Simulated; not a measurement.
# F8Sc2Li2, r2SCAN: a self-consistent calculation at fixed positions

Program: an electronic-structure code (development build), plane waves with its own PAW datasets. The cell is disordered. It was generated, and needn't be a real material.

## Input

Lengths are in Å, energies in eV and positions fractional. Keys for the starting density, mixing and convergence are left out.

```yaml
crystal:
  lattice:
    - [6.233757, -1.033926, -0.773933]
    - [0.679583, 4.378756, -0.025909]
    - [1.438699, 0.322502, 4.660898]
  atoms:
    - { symbol: F, position: [0.775071, 0.091473, 0.269799] }
    - { symbol: F, position: [0.400711, 0.737107, 0.647123] }
    - { symbol: F, position: [0.691779, 0.728498, 0.329953] }
    - { symbol: F, position: [0.006991, 0.181258, 0.450855] }
    - { symbol: F, position: [0.547404, 0.437934, 0.56267] }
    - { symbol: F, position: [0.246083, 0.326791, 0.382404] }
    - { symbol: F, position: [0.801602, 0.402705, 0.429795] }
    - { symbol: F, position: [0.202778, 0.95436, 0.564879] }
    - { symbol: Sc, position: [0.075737, 0.76079, 0.17138] }
    - { symbol: Sc, position: [0.722789, 0.934556, 0.78221] }
    - { symbol: Li, position: [0.545174, 0.394178, 0.127251] }
    - { symbol: Li, position: [0.248516, 0.306596, 0.82042] }
kpoints:
  mp_grid: { grid: [3, 4, 4], shift: [0.5, 0.0, 0.5] }
magnetization:
  spin_polarized: false
scf:
  occupations: { method: fermi_dirac }
  lower_state_search: "off"
hamiltonian:
  pseudopotentials: { kind: paw }
  xc: r2scan
basis:
  ecutwfc: 500
```

## Result

- Free energy: -11148.3370 eV per cell, -929.0281 eV per atom (its zero depends on the PAW datasets)
- Energy extrapolated to zero smearing: -11148.2084 eV per cell
- Valence electrons: 84
- k-points at the start of the run: 24
- Spin: not polarised

Electrons near each atom are the smooth valence density's integral over a sphere (radii in Å: F 0.96, Sc 1.40, Li 1.40). The spheres may overlap, only waves up to 11 Å⁻¹ are summed, and the values aren't ionic charges.

| Atom | Electrons |
|---|---|
| F 1 | 6.83 |
| F 2 | 6.72 |
| F 3 | 6.82 |
| F 4 | 6.84 |
| F 5 | 6.81 |
| F 6 | 6.82 |
| F 7 | 6.85 |
| F 8 | 6.75 |
| Sc 9 | 9.22 |
| Sc 10 | 9.21 |
| Li 11 | 2.84 |
| Li 12 | 2.82 |

Long-wave Fourier components of the smooth valence density, as its integral over the cell times exp(-iG·r), in electrons:

| h k l | d, Å | Re | Im |
|---|---|---|---|
| 1 0 0 | 6.280 | 2.02 | 6.85 |
| 0 0 1 | 4.796 | -27.8 | -9.50 |
| 0 1 0 | 4.405 | 4.03 | 1.33 |
| 1 0 1 | 4.153 | 7.36 | -11.6 |
| 1 -1 0 | 3.653 | 10.0 | 6.11 |
| 1 1 0 | 3.562 | 9.81 | -2.01 |
| 1 0 -1 | 3.543 | -4.06 | 13.7 |
| 0 1 1 | 3.434 | -0.85 | 13.7 |
| 1 1 1 | 3.143 | -2.50 | 18.9 |
| 2 0 0 | 3.140 | -14.6 | -8.54 |
| 0 1 -1 | 3.083 | 8.55 | 3.60 |
| 1 -1 1 | 2.914 | -10.4 | -2.67 |
| 1 -1 -1 | 2.898 | -1.14 | -0.95 |
| 2 0 1 | 2.849 | -0.13 | 0.79 |

This state isn't known to be the ground state.
